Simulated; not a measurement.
# La2C2N4Br2, revPBE: a self-consistent calculation at fixed positions

Program: an electronic-structure code (development build), plane waves with its own PAW datasets. The cell is a known structure type with other elements put in, then strained and with its atoms displaced. It was generated, and needn't be a real material.

## Input

Lengths are in Å, energies in eV and positions fractional. Keys for the starting density, mixing and convergence are left out.

```yaml
crystal:
  lattice:
    - [5.529455, 0.065191, 0.01897]
    - [0.049294, 4.160201, 0.03079]
    - [-1.433402, 0.039412, 7.729744]
  atoms:
    - { symbol: La, position: [0.826288, 0.253549, 0.262983] }
    - { symbol: La, position: [0.17448, 0.746504, 0.72758] }
    - { symbol: C, position: [0.651016, 0.277199, 0.642964] }
    - { symbol: C, position: [0.341064, 0.748395, 0.365517] }
    - { symbol: "N", position: [0.566631, 0.745687, 0.344874] }
    - { symbol: "N", position: [0.435754, 0.261072, 0.657882] }
    - { symbol: Br, position: [0.73522, 0.751019, 0.954773] }
    - { symbol: Br, position: [0.245751, 0.254875, 0.056484] }
    - { symbol: "N", position: [0.119909, 0.743932, 0.381965] }
    - { symbol: "N", position: [0.883748, 0.227545, 0.621787] }
kpoints:
  mp_grid: { grid: [4, 4, 3], shift: [0.5, 0.0, 0.0] }
magnetization:
  spin_polarized: false
scf:
  occupations: { method: fermi_dirac }
  lower_state_search: "off"
hamiltonian:
  pseudopotentials: { kind: paw }
  xc: revpbe
basis:
  ecutwfc: 420
```

## Result

- Free energy: -20143.9449 eV per cell, -2014.3945 eV per atom (its zero depends on the PAW datasets)
- Energy extrapolated to zero smearing: -20143.9449 eV per cell
- Valence electrons: 64
- k-points at the start of the run: 24
- Spin: not polarised

Electrons near each atom are the smooth valence density's integral over a sphere (radii in Å: La 1.40, C 1.06, N 1.02, Br 1.40). The spheres may overlap, only waves up to 11 Å⁻¹ are summed, and the values aren't ionic charges.

| Atom | Electrons |
|---|---|
| La 1 | 8.06 |
| La 2 | 8.06 |
| C 3 | 4.92 |
| C 4 | 4.97 |
| N 5 | 5.17 |
| N 6 | 5.31 |
| Br 7 | 6.15 |
| Br 8 | 6.15 |
| N 9 | 5.28 |
| N 10 | 5.11 |

Long-wave Fourier components of the smooth valence density, as its integral over the cell times exp(-iG·r), in electrons:

| h k l | d, Å | Re | Im |
|---|---|---|---|
| 0 0 1 | 7.734 | -7.20 | -0.24 |
| 1 0 0 | 5.439 | 1.40 | -0.12 |
| 1 0 -1 | 4.879 | -3.34 | 0.95 |
| 0 1 0 | 4.159 | -0.87 | 0.09 |
| 1 0 1 | 4.115 | 4.13 | 0.29 |
| 0 0 2 | 3.867 | -7.78 | -1.04 |
| 0 1 1 | 3.686 | 3.09 | -0.44 |
| 0 1 -1 | 3.641 | -2.88 | -0.59 |
| 1 0 -2 | 3.458 | -1.03 | 0.45 |
| 1 1 0 | 3.346 | 8.14 | -0.03 |
| 1 -1 0 | 3.263 | -6.45 | 0.73 |
| 1 1 -1 | 3.187 | -3.81 | -1.39 |
| 1 -1 -1 | 3.143 | 3.09 | -0.03 |
| 1 1 1 | 2.966 | -18.0 | 0.25 |

This state isn't known to be the ground state.
